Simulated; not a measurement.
# Ag2S4Al2, a composed functional: a self-consistent calculation at fixed positions

Program: an electronic-structure code (development build), plane waves with its own PAW datasets. The cell is a known structure type with other elements put in, at an estimated volume. It was generated, and needn't be a real material.

## Input

Lengths are in Å, energies in eV and positions fractional. Keys for the starting density, mixing and convergence are left out.

```yaml
crystal:
  lattice:
    - [0.0, 5.756323, 0.0]
    - [5.756323, 0.0, 0.0]
    - [2.878162, 2.878162, -5.194801]
  atoms:
    - { symbol: Ag, position: [0.0, 0.0, 0.0] }
    - { symbol: Ag, position: [0.75, 0.25, 0.5] }
    - { symbol: S, position: [0.375, 0.395, 0.75] }
    - { symbol: S, position: [0.605, 0.125, 0.25] }
    - { symbol: S, position: [0.875, 0.855, 0.75] }
    - { symbol: S, position: [0.145, 0.625, 0.25] }
    - { symbol: Al, position: [0.5, 0.5, 0.0] }
    - { symbol: Al, position: [0.25, 0.75, 0.5] }
kpoints:
  mp_grid: { grid: [2, 2, 2], shift: [0, 0, 0] }
magnetization:
  spin_polarized: false
scf:
  occupations: { method: gaussian, width: 0.2924 }
hamiltonian:
  pseudopotentials: { kind: paw }
  xc:
    exchange: hjs_pbesol
    correlation: pbesol
    exx: { coeff: 0.251, omega: 0.167 }
basis:
  ecutwfc: 420
```

## Result

The hybrid ran on the mesh above. Its free energy and density were then corrected to a 4×4×4 mesh, by adding the change that a PBEsol run showed between the two meshes.

- Free energy: -19714.8113 eV per cell, -2464.3514 eV per atom (its zero depends on the PAW datasets)
- Valence electrons: 68
- k-points at the start of the run: 4
- Spin: not polarised

Electrons near each atom are the smooth valence density's integral over a sphere (radii in Å: Ag 1.40, S 1.32, Al 1.40). The spheres may overlap, only waves up to 11 Å⁻¹ are summed, and the values aren't ionic charges.

| Atom | Electrons |
|---|---|
| Ag 1 | 18.18 |
| Ag 2 | 18.18 |
| S 3 | 5.46 |
| S 4 | 5.46 |
| S 5 | 5.46 |
| S 6 | 5.46 |
| Al 7 | 2.16 |
| Al 8 | 2.16 |

Long-wave Fourier components of the smooth valence density, as its integral over the cell times exp(-iG·r), in electrons:

| h k l | d, Å | Re | Im |
|---|---|---|---|
| 1 0 1 | 5.035 | 13.9 | -13.9 |
| 0 1 0 | 5.035 | 13.9 | -13.9 |
| 0 1 1 | 5.035 | 13.9 | 13.9 |
| 1 0 0 | 5.035 | 13.9 | 13.9 |
| 1 1 2 | 3.204 | 27.5 | -11.7 |
| 1 -1 1 | 3.204 | 27.5 | 11.7 |
| 1 1 0 | 3.204 | 27.5 | 11.7 |
| 1 -1 -1 | 3.204 | 27.5 | -11.7 |
| 0 1 2 | 2.967 | 12.7 | -12.7 |
| 1 0 2 | 2.967 | 12.7 | 12.7 |
| 0 1 -1 | 2.967 | 12.7 | 12.7 |
| 1 0 -1 | 2.967 | 12.7 | -12.7 |
| 0 2 1 | 2.878 | 15.7 | 0.00 |
| 2 0 1 | 2.878 | 15.7 | 0.00 |

This state isn't known to be the ground state.
